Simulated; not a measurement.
# F6ReK, a composed functional +U: a self-consistent calculation at fixed positions

Program: an electronic-structure code (development build), plane waves with its own PAW datasets. The cell is a crystal's, with a point defect. It was generated, and needn't be a real material.

## Input

Lengths are in Å, energies in eV and positions fractional. Keys for the starting density, mixing and convergence are left out.

```yaml
crystal:
  lattice:
    - [2.953538, 5.010449, 0.062152]
    - [-2.88727, 4.972189, -0.029982]
    - [0.072262, 0.014567, 4.538137]
  atoms:
    - { symbol: F, position: [0.161078, 0.6735, 0.774133] }
    - { symbol: F, position: [0.165522, 0.158002, 0.759045] }
    - { symbol: F, position: [0.686428, 0.165377, 0.763837] }
    - { symbol: F, position: [0.834896, 0.322344, 0.22302] }
    - { symbol: F, position: [0.328083, 0.832638, 0.207704] }
    - { symbol: F, position: [0.852003, 0.821656, 0.216843] }
    - { symbol: Re, position: [0.990692, 0.003143, 0.009583] }
    - { symbol: K, position: [0.339573, 0.32229, 0.290517] }
kpoints:
  mp_grid: { grid: [4, 4, 4], shift: [0.0, 0.5, 0.5] }
magnetization:
  spin_polarized: false
scf:
  occupations: { method: fermi_dirac }
  lower_state_search: "off"
hamiltonian:
  pseudopotentials: { kind: paw }
  xc:
    exchange: { pbe: { weight: 1.0, kappa: 0.566, mu: 0.196 } }
    correlation: pbesol
  hubbard:
    projectors: all-electron-ortho-atomic
    sites: [{ species: Re, l: d, u_eff: 1.24 }]
basis:
  ecutwfc: 420
```

## Result

- Free energy: -17211.0039 eV per cell, -2151.3755 eV per atom (its zero depends on the PAW datasets)
- Energy extrapolated to zero smearing: -17210.8326 eV per cell
- Valence electrons: 66
- k-points at the start of the run: 32
- Spin: not polarised

Electrons near each atom are the smooth valence density's integral over a sphere (radii in Å: F 0.96, Re 1.40, K 1.40). The spheres may overlap, only waves up to 11 Å⁻¹ are summed, and the values aren't ionic charges.

| Atom | Electrons |
|---|---|
| F 1 | 6.69 |
| F 2 | 6.67 |
| F 3 | 6.69 |
| F 4 | 6.72 |
| F 5 | 6.68 |
| F 6 | 6.72 |
| Re 7 | 14.37 |
| K 8 | 7.81 |

Eigenvalues of the Hubbard occupation matrices (for one spin):

- Re 7 5d: 0.34 0.35 0.45 0.52 0.64

Long-wave Fourier components of the smooth valence density, as its integral over the cell times exp(-iG·r), in electrons:

| h k l | d, Å | Re | Im |
|---|---|---|---|
| 1 0 0 | 5.068 | 15.9 | -5.35 |
| 0 1 0 | 5.011 | 15.3 | -6.04 |
| 1 1 0 | 4.991 | 15.9 | 6.11 |
| 0 0 1 | 4.536 | 15.0 | -6.60 |
| 1 0 1 | 3.433 | 15.0 | 4.06 |
| 0 1 -1 | 3.404 | 5.70 | 0.14 |
| 1 1 1 | 3.367 | 6.70 | 1.52 |
| 1 1 -1 | 3.347 | 15.1 | -3.52 |
| 1 0 -1 | 3.330 | 5.91 | -0.82 |
| 0 1 1 | 3.324 | 14.8 | 5.10 |
| 1 -1 0 | 2.919 | 1.90 | -0.63 |
| 2 1 0 | 2.907 | 2.10 | 2.52 |
| 1 2 0 | 2.875 | 1.93 | -0.90 |
| 2 0 0 | 2.534 | -9.68 | 5.45 |

This state isn't known to be the ground state.
